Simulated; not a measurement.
# SnNbRu, revPBE: a self-consistent calculation at fixed positions

Program: an electronic-structure code (development build), plane waves with its own PAW datasets. The cell is a known structure type with other elements put in, then strained and with its atoms displaced. It was generated, and needn't be a real material.

## Input

Lengths are in Å, energies in eV and positions fractional. Keys for the starting density, mixing and convergence are left out.

```yaml
crystal:
  lattice:
    - [0.146643, 3.093091, 3.038913]
    - [3.183392, 0.082505, 3.103052]
    - [3.151191, 3.125028, 0.114706]
  atoms:
    - { symbol: Sn, position: [0.247643, 0.241558, 0.239391] }
    - { symbol: Nb, position: [0.989722, 0.998472, 0.016071] }
    - { symbol: Ru, position: [0.508927, 0.49945, 0.494899] }
kpoints:
  mp_grid: { grid: [5, 5, 5], shift: [0.5, 0.5, 0.0] }
magnetization:
  spin_polarized: false
scf:
  occupations: { method: cold, width: 0.0714 }
  lower_state_search: "off"
hamiltonian:
  pseudopotentials: { kind: paw }
  xc: revpbe
basis:
  ecutwfc: 420
```

## Result

- Free energy: -16469.0438 eV per cell, -5489.6813 eV per atom (its zero depends on the PAW datasets)
- Energy extrapolated to zero smearing: -16469.0448 eV per cell
- Valence electrons: 43
- k-points at the start of the run: 63
- Spin: not polarised

Electrons near each atom are the smooth valence density's integral over a sphere (radii in Å: Sn 1.40, Nb 1.40, Ru 1.40). The spheres may overlap, only waves up to 11 Å⁻¹ are summed, and the values aren't ionic charges.

| Atom | Electrons |
|---|---|
| Sn 1 | 12.96 |
| Nb 2 | 11.36 |
| Ru 3 | 15.21 |

Long-wave Fourier components of the smooth valence density, as its integral over the cell times exp(-iG·r), in electrons:

| h k l | d, Å | Re | Im |
|---|---|---|---|
| 1 1 1 | 3.663 | -4.42 | 9.44 |
| 0 1 0 | 3.535 | -2.62 | -9.20 |
| 0 0 1 | 3.483 | -2.53 | -10.3 |
| 1 0 0 | 3.437 | -2.98 | -7.91 |
| 0 1 1 | 3.088 | 8.49 | -1.30 |
| 1 0 1 | 3.066 | 8.41 | -1.17 |
| 1 1 0 | 3.010 | 8.20 | -0.57 |
| 1 2 1 | 2.221 | 17.1 | 0.91 |
| 1 1 2 | 2.217 | 17.0 | 0.68 |
| 2 1 1 | 2.164 | 16.5 | 0.50 |
| 1 -1 0 | 2.137 | 16.2 | -0.38 |
| 0 1 -1 | 2.132 | 16.2 | 0.20 |
| 1 0 -1 | 2.095 | 15.7 | -0.18 |
| 1 2 2 | 1.910 | -0.68 | -5.12 |

This state isn't known to be the ground state.
